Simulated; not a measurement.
# F2P2S6, a composed functional: a self-consistent calculation at fixed positions

Program: an electronic-structure code (development build), plane waves with its own PAW datasets. The cell is a known structure type with other elements put in, at an estimated volume, with no exact symmetry. It was generated, and needn't be a real material.

## Input

Lengths are in Å, energies in eV and positions fractional. Keys for the starting density, mixing and convergence are left out.

```yaml
crystal:
  lattice:
    - [5.23450138, 3.41807675, -0.01361716]
    - [5.16256444, -3.30395988, 0.01400208]
    - [3.5502383, 0.05988905, -5.02038223]
  atoms:
    - { symbol: F, position: [0.237872, 0.76343, 0.002041] }
    - { symbol: F, position: [0.753238, 0.253522, 0.99878] }
    - { symbol: P, position: [0.154616, 0.161471, 0.415262] }
    - { symbol: P, position: [0.846172, 0.851338, 0.574121] }
    - { symbol: S, position: [0.783592, 0.227758, 0.488048] }
    - { symbol: S, position: [0.223135, 0.765108, 0.503388] }
    - { symbol: S, position: [0.205835, 0.191636, 0.672652] }
    - { symbol: S, position: [0.80594, 0.793417, 0.331605] }
    - { symbol: S, position: [0.322092, 0.321125, 0.060514] }
    - { symbol: S, position: [0.676502, 0.682189, 0.942435] }
kpoints:
  mp_grid: { grid: [4, 4, 4], shift: [0.0, 0.0, 0.0] }
magnetization:
  spin_polarized: false
scf:
  occupations: { method: fermi_dirac }
  lower_state_search: "off"
hamiltonian:
  pseudopotentials: { kind: paw }
  xc: { exchange: { rpw86: 0.48, slater: 0.52 }, correlation: vwn5 }
basis:
  ecutwfc: 420
```

## Result

- Free energy: -8518.9062 eV per cell, -851.8906 eV per atom (its zero depends on the PAW datasets)
- Energy extrapolated to zero smearing: -8518.7696 eV per cell
- Valence electrons: 60
- k-points at the start of the run: 36
- Spin: not polarised

Electrons near each atom are the smooth valence density's integral over a sphere (radii in Å: F 0.96, P 1.39, S 1.32). The spheres may overlap, only waves up to 11 Å⁻¹ are summed, and the values aren't ionic charges.

| Atom | Electrons |
|---|---|
| F 1 | 6.55 |
| F 2 | 6.55 |
| P 3 | 6.33 |
| P 4 | 6.37 |
| S 5 | 5.66 |
| S 6 | 5.54 |
| S 7 | 5.48 |
| S 8 | 5.54 |
| S 9 | 5.49 |
| S 10 | 5.37 |

Long-wave Fourier components of the smooth valence density, as its integral over the cell times exp(-iG·r), in electrons:

| h k l | d, Å | Re | Im |
|---|---|---|---|
| 1 0 0 | 5.303 | 5.15 | -0.16 |
| 0 1 0 | 5.236 | 4.43 | 0.01 |
| 0 0 1 | 5.020 | 2.24 | -0.50 |
| 1 1 1 | 4.938 | 8.73 | -0.56 |
| 1 0 1 | 4.581 | -6.67 | -0.42 |
| 0 1 1 | 4.492 | -6.60 | 0.19 |
| 1 1 0 | 4.244 | 6.90 | -0.22 |
| 1 -1 0 | 3.360 | -0.93 | -0.92 |
| 0 1 -1 | 3.120 | -6.13 | -0.31 |
| 1 0 -1 | 3.119 | -6.75 | 0.18 |
| 2 1 1 | 3.107 | 6.89 | -0.05 |
| 1 1 2 | 3.074 | 18.2 | 0.02 |
| 1 2 1 | 3.053 | 7.09 | -0.34 |
| 2 0 1 | 2.809 | -3.63 | -0.97 |

This state isn't known to be the ground state.
